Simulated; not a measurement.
# InNEr3, PBE with spin-orbit coupling: a self-consistent calculation at fixed positions

Program: an electronic-structure code (development build), plane waves with its own PAW datasets. The cell is a known structure type with other elements put in, at an estimated volume. It was generated, and needn't be a real material.

## Input

Lengths are in Å, energies in eV and positions fractional. Keys for the starting density, mixing and convergence are left out.

```yaml
crystal:
  lattice:
    - [4.7504, 0.0, 0.0]
    - [0.0, 4.7504, 0.0]
    - [0.0, 0.0, 4.7504]
  atoms:
    - { symbol: In, position: [0.0, 0.0, 0.0] }
    - { symbol: "N", position: [0.5, 0.5, 0.5] }
    - { symbol: Er, position: [0.5, 0.5, 0.0], spin: 3, spin_axis: [0.0, 0.0, 1.0] }
    - { symbol: Er, position: [0.0, 0.5, 0.5], spin: -3, spin_axis: [0.0, 0.0, 1.0] }
    - { symbol: Er, position: [0.5, 0.0, 0.5], spin: 3, spin_axis: [0.0, 0.0, 1.0] }
kpoints:
  mp_grid: { grid: [4, 4, 4], shift: [0.5, 0.5, 0.5] }
magnetization:
  noncollinear: true
  spin_orbit: true
scf:
  occupations: { method: gaussian, width: 0.0538 }
hamiltonian:
  pseudopotentials: { kind: paw_fr }
  xc: pbe
basis:
  ecutwfc: 420
```

## Result

- Free energy: -42292.3397 eV per cell, -8458.4679 eV per atom (its zero depends on the PAW datasets)
- Energy extrapolated to zero smearing: -42292.3259 eV per cell
- Valence electrons: 84
- k-points at the start of the run: 8
- Spin: spinor wavefunctions
- Total spin moment of the cell: about (0.0, 0.0, 2.3) μB

Electrons near each atom are the smooth valence density's integral over a sphere (radii in Å: In 1.40, N 1.02, Er 1.40). The spheres may overlap, only waves up to 11 Å⁻¹ are summed, and the values aren't ionic charges. The spin moments are the program's own, under a smooth weight round each atom that overlaps its neighbours', so an atom can show some of a neighbour's spin and they needn't add up to the total.

| Atom | Electrons | Spin moment (x, y, z), μB |
|---|---|---|
| In 1 | 11.59 | 0.00, 0.00, 0.01 |
| N 2 | 4.90 | 0.00, 0.00, 0.03 |
| Er 3 | 20.02 | 0.00, 0.00, 2.17 |
| Er 4 | 20.02 | 0.00, 0.00, -2.25 |
| Er 5 | 20.02 | 0.00, 0.00, 2.24 |

Long-wave Fourier components of the smooth valence density, as its integral over the cell times exp(-iG·r), in electrons:

| h k l | d, Å | Re | Im |
|---|---|---|---|
| 0 0 1 | 4.750 | -12.2 | 0.00 |
| 0 1 0 | 4.750 | -12.2 | 0.00 |
| 1 0 0 | 4.750 | -12.2 | 0.00 |
| 0 1 1 | 3.359 | -3.35 | 0.00 |
| 0 1 -1 | 3.359 | -3.35 | 0.00 |
| 1 0 1 | 3.359 | -3.34 | 0.00 |
| 1 0 -1 | 3.359 | -3.34 | 0.00 |
| 1 1 0 | 3.359 | -3.33 | 0.00 |
| 1 -1 0 | 3.359 | -3.33 | 0.00 |
| 1 1 1 | 2.743 | 44.4 | 0.00 |
| 1 1 -1 | 2.743 | 44.4 | 0.00 |
| 1 -1 1 | 2.743 | 44.4 | 0.00 |
| 1 -1 -1 | 2.743 | 44.4 | 0.00 |
| 0 0 2 | 2.375 | 45.1 | 0.00 |

This state isn't known to be the ground state. An open f shell has many self-consistent states, and a run often ends in a higher one.
